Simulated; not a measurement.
# Pb2I2F2, r2SCAN: a self-consistent calculation at fixed positions

Program: an electronic-structure code (development build), plane waves with its own PAW datasets. The cell is strained, with displaced atoms. It was generated, and needn't be a real material.

## Input

Lengths are in Å, energies in eV and positions fractional. Keys for the starting density, mixing and convergence are left out.

```yaml
crystal:
  lattice:
    - [4.266094, -0.171136, -0.087719]
    - [-0.171136, 4.033303, 0.050296]
    - [-0.18217, 0.104452, 9.153231]
  atoms:
    - { symbol: Pb, position: [0.251707, 0.271396, 0.159323] }
    - { symbol: Pb, position: [0.724144, 0.733491, 0.824894] }
    - { symbol: I, position: [0.256251, 0.233454, 0.660543] }
    - { symbol: I, position: [0.751041, 0.751945, 0.328023] }
    - { symbol: F, position: [0.767, 0.272943, 0.991191] }
    - { symbol: F, position: [0.248935, 0.750401, 0.002377] }
kpoints:
  mp_grid: { grid: [4, 5, 2], shift: [0.5, 0.5, 0.5] }
magnetization:
  spin_polarized: false
scf:
  occupations: { method: gaussian, width: 0.1898 }
  lower_state_search: "off"
hamiltonian:
  pseudopotentials: { kind: paw }
  xc: r2scan
basis:
  ecutwfc: 500
```

## Result

- Free energy: -40521.1951 eV per cell, -6753.5325 eV per atom (its zero depends on the PAW datasets)
- Energy extrapolated to zero smearing: -40521.1951 eV per cell
- Valence electrons: 76
- k-points at the start of the run: 20
- Spin: not polarised

Electrons near each atom are the smooth valence density's integral over a sphere (radii in Å: Pb 1.40, I 1.40, F 0.96). The spheres may overlap, only waves up to 11 Å⁻¹ are summed, and the values aren't ionic charges.

| Atom | Electrons |
|---|---|
| Pb 1 | 11.77 |
| Pb 2 | 11.77 |
| I 3 | 15.13 |
| I 4 | 15.13 |
| F 5 | 6.70 |
| F 6 | 6.70 |

Long-wave Fourier components of the smooth valence density, as its integral over the cell times exp(-iG·r), in electrons:

| h k l | d, Å | Re | Im |
|---|---|---|---|
| 0 0 1 | 9.146 | 10.4 | 0.31 |
| 0 0 2 | 4.573 | -10.8 | -1.44 |
| 1 0 0 | 4.253 | -1.40 | -0.14 |
| 0 1 0 | 4.022 | -1.63 | 0.17 |
| 1 0 -1 | 3.915 | -4.71 | 1.55 |
| 1 0 1 | 3.800 | 5.06 | -1.79 |
| 0 1 1 | 3.712 | 2.99 | 1.09 |
| 0 1 -1 | 3.653 | -8.15 | -1.02 |
| 1 0 -2 | 3.176 | 34.2 | -2.24 |
| 1 0 2 | 3.055 | -29.9 | -2.97 |
| 0 1 2 | 3.053 | -30.3 | -3.16 |
| 1 -1 0 | 3.049 | 24.3 | -0.30 |
| 0 0 3 | 3.049 | 16.4 | 0.62 |
| 0 1 -2 | 2.989 | 28.8 | -1.80 |

This state isn't known to be the ground state.
